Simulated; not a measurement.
# LuPt2O4, a composed functional: a self-consistent calculation at fixed positions

Program: an electronic-structure code (development build), plane waves with its own PAW datasets. The cell is a known structure type with other elements put in, then strained and with its atoms displaced. It was generated, and needn't be a real material.

## Input

Lengths are in Å, energies in eV and positions fractional. Keys for the starting density, mixing and convergence are left out.

```yaml
crystal:
  lattice:
    - [3.446892, 0.15907, -0.101246]
    - [-1.585687, 3.078383, 0.020406]
    - [-0.33981, -2.190732, 8.944997]
  atoms:
    - { symbol: Lu, position: [0.980838, 0.999142, 0.012218] }
    - { symbol: Pt, position: [0.185419, 0.435569, 0.639993] }
    - { symbol: Pt, position: [0.749281, 0.533449, 0.358355] }
    - { symbol: O, position: [0.1221, 0.255551, 0.381881] }
    - { symbol: O, position: [0.844274, 0.703728, 0.619721] }
    - { symbol: O, position: [0.304617, 0.577608, 0.870171] }
    - { symbol: O, position: [0.708926, 0.463845, 0.112595] }
kpoints:
  mp_grid: { grid: [6, 6, 2], shift: [0.5, 0.5, 0.5] }
magnetization:
  spin_polarized: false
scf:
  occupations: { method: gaussian, width: 0.0264 }
  lower_state_search: "off"
hamiltonian:
  pseudopotentials: { kind: paw }
  xc: { exchange: slater, correlation: lyp }
total_charge: -2
basis:
  ecutwfc: 420
```

## Result

- Free energy: -40838.0474 eV per cell, -5834.0068 eV per atom (its zero depends on the PAW datasets)
- Energy extrapolated to zero smearing: -40838.0464 eV per cell
- Valence electrons: 87
- k-points at the start of the run: 36
- Spin: not polarised

Electrons near each atom are the smooth valence density's integral over a sphere (radii in Å: Lu 1.40, Pt 1.40, O 0.95). The spheres may overlap, only waves up to 11 Å⁻¹ are summed, and the values aren't ionic charges.

| Atom | Electrons |
|---|---|
| Lu 1 | 23.23 |
| Pt 2 | 17.64 |
| Pt 3 | 17.44 |
| O 4 | 5.72 |
| O 5 | 5.79 |
| O 6 | 5.66 |
| O 7 | 5.71 |

Long-wave Fourier components of the smooth valence density, as its integral over the cell times exp(-iG·r), in electrons:

| h k l | d, Å | Re | Im |
|---|---|---|---|
| 0 0 1 | 8.913 | 2.02 | -1.44 |
| 0 0 2 | 4.457 | 16.0 | -3.10 |
| 0 1 -1 | 3.132 | 28.8 | 3.80 |
| 1 0 -1 | 3.091 | -9.62 | 0.26 |
| 1 0 0 | 3.091 | 24.6 | 3.84 |
| 0 1 0 | 3.054 | -13.2 | -0.98 |
| 0 0 3 | 2.971 | 35.5 | -4.59 |
| 1 -1 0 | 2.903 | 24.0 | 1.96 |
| 0 1 -2 | 2.865 | 20.7 | 1.76 |
| 1 -1 1 | 2.817 | -6.37 | -2.19 |
| 1 0 -2 | 2.775 | 20.0 | 8.58 |
| 1 0 1 | 2.775 | 24.4 | 2.58 |
| 1 -1 -1 | 2.706 | 26.9 | 4.78 |
| 0 1 1 | 2.695 | 20.1 | 0.57 |

This state isn't known to be the ground state.
